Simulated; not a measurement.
# Ce2MnP3, r2SCAN: a self-consistent calculation at fixed positions

Program: an electronic-structure code (development build), plane waves with its own PAW datasets. The cell is a known structure type with other elements put in, at an estimated volume. It was generated, and needn't be a real material.

## Input

Lengths are in Å, energies in eV and positions fractional. Keys for the starting density, mixing and convergence are left out.

```yaml
crystal:
  lattice:
    - [0.0, 3.709357, 0.0]
    - [4.038283, 0.0, 0.0]
    - [2.019141, 1.854678, -6.709095]
  atoms:
    - { symbol: Ce, position: [0.35332, 0.35332, 0.29336] }
    - { symbol: Ce, position: [0.64668, 0.64668, 0.70664] }
    - { symbol: Mn, position: [0.0, 0.0, 0.0] }
    - { symbol: P, position: [0.0, 0.5, 0.0] }
    - { symbol: P, position: [0.1638, 0.1638, 0.6724] }
    - { symbol: P, position: [0.8362, 0.8362, 0.3276] }
kpoints:
  mp_grid: { grid: [5, 5, 3], shift: [0.5, 0.0, 0.5] }
magnetization:
  spin_polarized: false
scf:
  occupations: { method: fermi_dirac }
  lower_state_search: standard
hamiltonian:
  pseudopotentials: { kind: paw }
  xc: r2scan
basis:
  ecutwfc: 500
```

## Result

- Free energy: -19365.5311 eV per cell, -3227.5885 eV per atom (its zero depends on the PAW datasets)
- Energy extrapolated to zero smearing: -19365.4587 eV per cell
- Valence electrons: 54
- k-points at the start of the run: 38
- Spin: not polarised

Electrons near each atom are the smooth valence density's integral over a sphere (radii in Å: Ce 1.40, Mn 1.40, P 1.39). The spheres may overlap, only waves up to 11 Å⁻¹ are summed, and the values aren't ionic charges.

| Atom | Electrons |
|---|---|
| Ce 1 | 9.63 |
| Ce 2 | 9.63 |
| Mn 3 | 15.66 |
| P 4 | 5.67 |
| P 5 | 5.10 |
| P 6 | 5.10 |

Long-wave Fourier components of the smooth valence density, as its integral over the cell times exp(-iG·r), in electrons:

| h k l | d, Å | Re | Im |
|---|---|---|---|
| 0 0 1 | 6.709 | 8.83 | 0.00 |
| 0 1 1 | 3.867 | 4.20 | 0.00 |
| 0 1 0 | 3.867 | 4.20 | 0.00 |
| 1 0 0 | 3.575 | 9.34 | 0.00 |
| 1 0 1 | 3.575 | 9.34 | 0.00 |
| 0 0 2 | 3.354 | 1.74 | 0.00 |
| 0 1 2 | 2.997 | 13.3 | 0.00 |
| 0 1 -1 | 2.997 | 13.3 | 0.00 |
| 1 0 2 | 2.855 | 16.2 | 0.00 |
| 1 0 -1 | 2.855 | 16.2 | 0.00 |
| 1 1 1 | 2.732 | 18.8 | 0.00 |
| 1 -1 0 | 2.732 | 18.8 | 0.00 |
| 1 1 0 | 2.530 | 5.28 | 0.00 |
| 1 1 2 | 2.530 | 5.28 | 0.00 |

This state isn't known to be the ground state.
